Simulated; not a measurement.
# Th, PBE: a self-consistent calculation at fixed positions

Program: an electronic-structure code (development build), plane waves with its own PAW datasets. The system is an isolated atom, molecule or cluster in a periodic box.

## Input

Lengths are in Å, energies in eV and positions fractional. Keys for the starting density, mixing and convergence are left out.

```yaml
crystal:
  lattice:
    - [7.189123, 0.0, 0.0]
    - [0.0, 5.538951, 0.0]
    - [0.0, 0.0, 5.504992]
  atoms:
    - { symbol: Th, position: [0.534428, 0.908955, 0.585018] }
kpoints:
  mp_grid: { grid: [1, 1, 1], shift: [0.0, 0.0, 0.0] }
magnetization:
  spin_polarized: false
scf:
  occupations: { method: fermi_dirac }
  lower_state_search: "off"
hamiltonian:
  pseudopotentials: { kind: paw }
  xc: pbe
basis:
  ecutwfc: 420
```

## Result

- Free energy: -13229.7280 eV per cell, -13229.7280 eV per atom (its zero depends on the PAW datasets)
- Energy extrapolated to zero smearing: -13229.4988 eV per cell
- Valence electrons: 12
- k-points at the start of the run: 1
- Spin: not polarised

Electrons near each atom are the smooth valence density's integral over a sphere (radii in Å: Th 1.40). The spheres may overlap, only waves up to 11 Å⁻¹ are summed, and the values aren't ionic charges.

| Atom | Electrons |
|---|---|
| Th 1 | 8.34 |

Long-wave Fourier components of the smooth valence density, as its integral over the cell times exp(-iG·r), in electrons:

| h k l | d, Å | Re | Im |
|---|---|---|---|
| 1 0 0 | 7.189 | -9.19 | 2.02 |
| 0 1 0 | 5.539 | 6.61 | 4.25 |
| 0 0 1 | 5.505 | -6.73 | 3.98 |
| 1 1 0 | 4.388 | -6.08 | -2.26 |
| 1 -1 0 | 4.388 | -4.57 | 4.60 |
| 1 0 1 | 4.371 | 4.72 | -4.40 |
| 1 0 -1 | 4.371 | 6.13 | 2.02 |
| 0 1 1 | 3.905 | -5.52 | -0.21 |
| 0 1 -1 | 3.905 | -2.47 | -4.94 |
| 2 0 0 | 3.595 | 5.02 | -2.32 |
| 1 1 1 | 3.431 | 4.58 | -0.82 |
| 1 1 -1 | 3.431 | 2.93 | 3.61 |
| 1 -1 1 | 3.431 | 1.14 | -4.51 |
| 1 -1 -1 | 3.431 | 4.50 | -1.17 |

This state isn't known to be the ground state.
